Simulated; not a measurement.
# FeF3Cs, PBE +U with spin-orbit coupling: a self-consistent calculation at fixed positions

Program: an electronic-structure code (development build), plane waves with its own PAW datasets. The cell is a known structure type with other elements put in, at an estimated volume, with no exact symmetry. It was generated, and needn't be a real material.

## Input

Lengths are in Å, energies in eV and positions fractional. Keys for the starting density, mixing and convergence are left out.

```yaml
crystal:
  lattice:
    - [4.12761083, 0.0, 0.0]
    - [0.0, 4.12761083, 0.0]
    - [0.0, 0.0, 4.12761083]
  atoms:
    - { symbol: Fe, position: [0.987939039, 0.994020312, 0.005874419] }
    - { symbol: F, position: [0.514105431, 0.009156719, 0.990360281] }
    - { symbol: F, position: [0.992212774, 0.485249668, 0.994990062] }
    - { symbol: F, position: [0.003024665, 0.991895306, 0.514463353] }
    - { symbol: Cs, position: [0.505901196, 0.512891781, 0.506167105] }
kpoints:
  mp_grid: { grid: [4, 4, 4], shift: [0.0, 0.0, 0.0] }
magnetization:
  noncollinear: true
  spin_orbit: true
scf:
  occupations: { method: fermi_dirac }
hamiltonian:
  pseudopotentials: { kind: paw_fr }
  xc: pbe
  hubbard:
    projectors: all-electron-ortho-atomic
    sites: [{ species: Fe, l: d, u_eff: 3.26 }]
basis:
  ecutwfc: 420
```

## Result

- Free energy: -12580.8373 eV per cell, -2516.1675 eV per atom (its zero depends on the PAW datasets)
- Energy extrapolated to zero smearing: -12580.8373 eV per cell
- Valence electrons: 46
- k-points at the start of the run: 36
- Spin: spinor wavefunctions, with every site's spin moment under 0.01 μB

Electrons near each atom are the smooth valence density's integral over a sphere (radii in Å: Fe 1.40, F 0.96, Cs 1.40). The spheres may overlap, only waves up to 11 Å⁻¹ are summed, and the values aren't ionic charges.

| Atom | Electrons |
|---|---|
| Fe 1 | 15.56 |
| F 2 | 6.73 |
| F 3 | 6.72 |
| F 4 | 6.72 |
| Cs 5 | 6.79 |

Eigenvalues of the Hubbard occupation matrices (spin and orbital together):

- Fe 1 3d: 0.11 0.11 0.12 0.12 1.00 1.00 1.00 1.00 1.00 1.00

Long-wave Fourier components of the smooth valence density, as its integral over the cell times exp(-iG·r), in electrons:

| h k l | d, Å | Re | Im |
|---|---|---|---|
| 0 0 1 | 4.128 | 14.3 | 0.85 |
| 0 1 0 | 4.128 | 14.3 | 0.26 |
| 1 0 0 | 4.128 | 14.2 | 1.91 |
| 0 1 1 | 2.919 | 8.58 | -0.77 |
| 0 1 -1 | 2.919 | 8.55 | -1.03 |
| 1 0 1 | 2.919 | 8.56 | 1.42 |
| 1 0 -1 | 2.919 | 8.56 | 1.78 |
| 1 1 0 | 2.919 | 8.57 | 1.14 |
| 1 -1 0 | 2.919 | 8.54 | 0.60 |
| 1 1 1 | 2.383 | -5.82 | 0.88 |
| 1 1 -1 | 2.383 | -5.85 | 1.48 |
| 1 -1 1 | 2.383 | -5.85 | 0.70 |
| 1 -1 -1 | 2.383 | -5.90 | 1.31 |
| 0 0 2 | 2.064 | 21.7 | -0.70 |

A later search on this cell and these settings reached a state 366 meV per atom lower, so the state above isn't the ground state.
